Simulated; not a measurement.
# NW, PBE: a self-consistent calculation at fixed positions

Program: an electronic-structure code (development build), plane waves with its own PAW datasets. The cell matches entry 1538664 of the Crystallography Open Database, at 0.998 times its volume per atom.

## Input

Lengths are in Å, energies in eV and positions fractional. Keys for the starting density, mixing and convergence are left out.

```yaml
crystal:
  lattice:
    - [0.0, 2.063795, 2.063795]
    - [2.063795, 0.0, 2.063795]
    - [2.063795, 2.063795, 0.0]
  atoms:
    - { symbol: "N", position: [0.5, 0.5, 0.5] }
    - { symbol: W, position: [0.0, 0.0, 0.0] }
kpoints:
  mp_grid: { grid: [7, 7, 7], shift: [0.0, 0.0, 0.0] }
magnetization:
  spin_polarized: false
scf:
  occupations: { method: gaussian, width: 0.0432 }
  lower_state_search: "off"
hamiltonian:
  pseudopotentials: { kind: paw }
  xc: pbe
basis:
  ecutwfc: 420
```

## Result

- Free energy: -10767.5195 eV per cell, -5383.7597 eV per atom (its zero depends on the PAW datasets)
- Energy extrapolated to zero smearing: -10767.5184 eV per cell
- Valence electrons: 19
- k-points at the start of the run: 20
- Spin: not polarised

Electrons near each atom are the smooth valence density's integral over a sphere (radii in Å: N 1.02, W 1.40). The spheres may overlap, only waves up to 11 Å⁻¹ are summed, and the values aren't ionic charges.

| Atom | Electrons |
|---|---|
| N 1 | 5.46 |
| W 2 | 13.55 |

Long-wave Fourier components of the smooth valence density, as its integral over the cell times exp(-iG·r), in electrons:

| h k l | d, Å | Re | Im |
|---|---|---|---|
| 0 0 1 | 2.383 | 2.70 | 0.00 |
| 0 1 0 | 2.383 | 2.70 | 0.00 |
| 1 0 0 | 2.383 | 2.70 | 0.00 |
| 1 1 1 | 2.383 | 2.70 | 0.00 |
| 0 1 1 | 2.064 | 6.40 | 0.00 |
| 1 0 1 | 2.064 | 6.40 | 0.00 |
| 1 1 0 | 2.064 | 6.40 | 0.00 |
| 1 2 1 | 1.459 | 2.65 | 0.00 |
| 2 1 1 | 1.459 | 2.65 | 0.00 |
| 0 1 -1 | 1.459 | 2.65 | 0.00 |
| 1 0 -1 | 1.459 | 2.65 | 0.00 |
| 1 1 2 | 1.459 | 2.65 | 0.00 |
| 1 -1 0 | 1.459 | 2.65 | 0.00 |
| 0 1 2 | 1.244 | 0.20 | 0.00 |

This state isn't known to be the ground state.
